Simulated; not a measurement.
# Fe2C2O6, r2SCANh: a self-consistent calculation at fixed positions

Program: an electronic-structure code (development build), plane waves with its own PAW datasets. The cell is strained, with displaced atoms. It was generated, and needn't be a real material.

## Input

Lengths are in Å, energies in eV and positions fractional. Keys for the starting density, mixing and convergence are left out.

```yaml
crystal:
  lattice:
    - [4.42862, 0.034327, -0.012524]
    - [-2.184582, 3.813079, -0.006921]
    - [-2.216586, 1.24477, 4.324232]
  atoms:
    - { symbol: Fe, position: [0.00168, 0.992877, 0.999825] }
    - { symbol: Fe, position: [0.48869, 0.485557, 0.483528] }
    - { symbol: C, position: [0.255911, 0.759784, 0.749065] }
    - { symbol: C, position: [0.746368, 0.259022, 0.236] }
    - { symbol: O, position: [0.538182, 0.755666, 0.768094] }
    - { symbol: O, position: [0.241246, 0.039312, 0.735707] }
    - { symbol: O, position: [0.976313, 0.493059, 0.736585] }
    - { symbol: O, position: [0.442543, 0.250284, 0.239991] }
    - { symbol: O, position: [0.760955, 0.963322, 0.250341] }
    - { symbol: O, position: [0.05932, 0.560904, 0.244582] }
kpoints:
  mp_grid: { grid: [3, 3, 3], shift: [0, 0, 0] }
magnetization:
  spin_polarized: false
scf:
  occupations: { method: methfessel_paxton, width: 0.0234 }
hamiltonian:
  pseudopotentials: { kind: paw }
  xc: r2scanh
basis:
  ecutwfc: 500
```

## Result

The hybrid ran on the mesh above. Its free energy and density were then corrected to a 5×5×4 mesh, by adding the change that an r2SCAN run showed between the two meshes.

- Free energy: -12878.7870 eV per cell, -1287.8787 eV per atom (its zero depends on the PAW datasets)
- Valence electrons: 76
- k-points at the start of the run: 14
- Spin: not polarised

Electrons near each atom are the smooth valence density's integral over a sphere (radii in Å: Fe 1.40, C 1.06, O 0.95). The spheres may overlap, only waves up to 11 Å⁻¹ are summed, and the values aren't ionic charges.

| Atom | Electrons |
|---|---|
| Fe 1 | 17.19 |
| Fe 2 | 17.03 |
| C 3 | 6.79 |
| C 4 | 5.42 |
| O 5 | 6.20 |
| O 6 | 6.21 |
| O 7 | 6.19 |
| O 8 | 6.08 |
| O 9 | 6.06 |
| O 10 | 6.04 |

Long-wave Fourier components of the smooth valence density, as its integral over the cell times exp(-iG·r), in electrons:

| h k l | d, Å | Re | Im |
|---|---|---|---|
| 0 0 1 | 4.322 | 0.48 | -1.32 |
| 1 0 0 | 3.691 | 0.58 | -2.70 |
| 0 1 0 | 3.680 | 0.31 | 0.99 |
| 1 -1 -1 | 3.655 | -0.12 | 2.27 |
| 1 0 -1 | 3.329 | 14.4 | -0.02 |
| 0 1 1 | 3.288 | 14.0 | 3.16 |
| 1 -1 0 | 3.282 | 15.6 | -1.45 |
| 0 1 -1 | 2.483 | 27.6 | 0.49 |
| 1 0 1 | 2.472 | 25.8 | 2.09 |
| 1 -1 -2 | 2.470 | 28.4 | -3.43 |
| 1 1 0 | 2.227 | 11.8 | 3.29 |
| 2 -1 -1 | 2.214 | 11.1 | -1.75 |
| 1 -2 -1 | 2.197 | 12.2 | -2.99 |
| 0 0 2 | 2.161 | -4.48 | 0.62 |

This state isn't known to be the ground state.
